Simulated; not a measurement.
# Sr4Pd4Rb2Zn, r2SCAN: a self-consistent calculation at fixed positions

Program: an electronic-structure code (development build), plane waves with its own PAW datasets. The cell is a crystal's, with a point defect. It was generated, and needn't be a real material.

## Input

Lengths are in Å, energies in eV and positions fractional. Keys for the starting density, mixing and convergence are left out.

```yaml
crystal:
  lattice:
    - [-0.000216, 6.474892, -0.020313]
    - [5.635111, -3.237634, -0.00504]
    - [2.134417, 0.027093, -8.736949]
  atoms:
    - { symbol: Sr, position: [0.50777, 0.70557, 0.638287] }
    - { symbol: Sr, position: [0.790967, 0.300358, 0.869468] }
    - { symbol: Sr, position: [0.476471, 0.279031, 0.357451] }
    - { symbol: Sr, position: [0.194907, 0.66759, 0.153728] }
    - { symbol: Pd, position: [0.261141, 0.273173, 0.017343] }
    - { symbol: Pd, position: [0.029822, 0.784134, 0.500137] }
    - { symbol: Pd, position: [0.723404, 0.743912, 0.000934] }
    - { symbol: Pd, position: [0.97024, 0.223175, 0.513103] }
    - { symbol: Rb, position: [0.162653, 0.031225, 0.758012] }
    - { symbol: Rb, position: [0.85993, 0.994098, 0.269061] }
    - { symbol: Zn, position: [0.277414, 0.651654, 0.89393] }
kpoints:
  mp_grid: { grid: [3, 4, 2], shift: [0.0, 0.5, 0.0] }
magnetization:
  spin_polarized: false
scf:
  occupations: { method: fermi_dirac, width: 0.0512 }
  lower_state_search: "off"
hamiltonian:
  pseudopotentials: { kind: paw }
  xc: r2scan
basis:
  ecutwfc: 500
```

## Result

- Free energy: -52043.5319 eV per cell, -4731.2302 eV per atom (its zero depends on the PAW datasets)
- Energy extrapolated to zero smearing: -52043.5059 eV per cell
- Valence electrons: 142
- k-points at the start of the run: 12
- Spin: not polarised

Electrons near each atom are the smooth valence density's integral over a sphere (radii in Å: Sr 1.40, Pd 1.40, Rb 1.40, Zn 1.40). The spheres may overlap, only waves up to 11 Å⁻¹ are summed, and the values aren't ionic charges.

| Atom | Electrons |
|---|---|
| Sr 1 | 8.07 |
| Sr 2 | 8.00 |
| Sr 3 | 7.99 |
| Sr 4 | 8.10 |
| Pd 5 | 17.28 |
| Pd 6 | 17.19 |
| Pd 7 | 17.16 |
| Pd 8 | 17.20 |
| Rb 9 | 7.61 |
| Rb 10 | 7.63 |
| Zn 11 | 11.59 |

Long-wave Fourier components of the smooth valence density, as its integral over the cell times exp(-iG·r), in electrons:

| h k l | d, Å | Re | Im |
|---|---|---|---|
| 0 0 1 | 8.731 | 8.25 | 5.67 |
| 1 -1 0 | 5.576 | 23.3 | 11.8 |
| 1 0 0 | 5.568 | 23.2 | -11.9 |
| 0 1 0 | 5.470 | 1.06 | 6.97 |
| 0 1 1 | 5.235 | -20.3 | 3.29 |
| 1 0 1 | 4.992 | -20.6 | -8.70 |
| 1 -1 -1 | 4.970 | 17.8 | 14.2 |
| 1 -1 1 | 4.468 | 7.39 | 2.56 |
| 1 0 -1 | 4.445 | -26.8 | -6.52 |
| 0 0 2 | 4.365 | 43.7 | 6.37 |
| 0 1 -1 | 4.204 | -9.75 | 8.00 |
| 0 1 2 | 3.899 | 1.72 | 0.03 |
| 1 0 2 | 3.670 | 15.2 | -2.47 |
| 1 -1 -2 | 3.651 | 12.7 | 12.9 |

This state isn't known to be the ground state.
